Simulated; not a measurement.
# BeO, r2SCAN: a self-consistent calculation at fixed positions

Program: an electronic-structure code (development build), plane waves with its own PAW datasets. The cell is strained, with displaced atoms. It was generated, and needn't be a real material.

## Input

Lengths are in Å, energies in eV and positions fractional. Keys for the starting density, mixing and convergence are left out.

```yaml
crystal:
  lattice:
    - [0.011737, 1.874862, 1.890092]
    - [1.958937, -0.031213, 1.933041]
    - [1.944576, 1.90345, -0.016851]
  atoms:
    - { symbol: Be, position: [0.991016, 0.000766, 0.023967] }
    - { symbol: O, position: [0.494302, 0.504878, 0.504131] }
kpoints:
  mp_grid: { grid: [8, 8, 8], shift: [0.0, 0.0, 0.0] }
magnetization:
  spin_polarized: false
scf:
  occupations: { method: fermi_dirac, width: 0.0288 }
  lower_state_search: "off"
hamiltonian:
  pseudopotentials: { kind: paw }
  xc: r2scan
basis:
  ecutwfc: 500
```

## Result

- Free energy: -663.9695 eV per cell, -331.9847 eV per atom (its zero depends on the PAW datasets)
- Energy extrapolated to zero smearing: -663.9695 eV per cell
- Valence electrons: 8
- k-points at the start of the run: 260
- Spin: not polarised

Electrons near each atom are the smooth valence density's integral over a sphere (radii in Å: Be 1.31, O 0.95). The spheres may overlap, only waves up to 11 Å⁻¹ are summed, and the values aren't ionic charges.

| Atom | Electrons |
|---|---|
| Be 1 | 2.52 |
| O 2 | 5.82 |

Long-wave Fourier components of the smooth valence density, as the integral over the cell of the density times exp(-iG·r), in electrons:

| h k l | d, Å | Re | Im |
|---|---|---|---|
| 0 1 0 | 2.255 | -3.45 | 0.11 |
| 0 0 1 | 2.233 | -3.42 | 0.06 |
| 1 1 1 | 2.206 | -3.37 | 0.05 |
| 1 0 0 | 2.188 | -3.34 | -0.12 |
| 0 1 1 | 1.946 | 2.95 | -0.17 |
| 1 1 0 | 1.919 | 2.88 | 0.02 |
| 1 0 1 | 1.904 | 2.83 | 0.02 |
| 1 2 1 | 1.376 | 1.38 | -0.07 |
| 0 1 -1 | 1.373 | 1.36 | -0.01 |
| 1 -1 0 | 1.362 | 1.33 | 0.09 |
| 1 1 2 | 1.360 | 1.33 | -0.06 |
| 1 0 -1 | 1.357 | 1.32 | 0.08 |
| 2 1 1 | 1.331 | 1.25 | 0.02 |
| 0 2 1 | 1.178 | -0.92 | 0.09 |

This state isn't known to be the ground state.
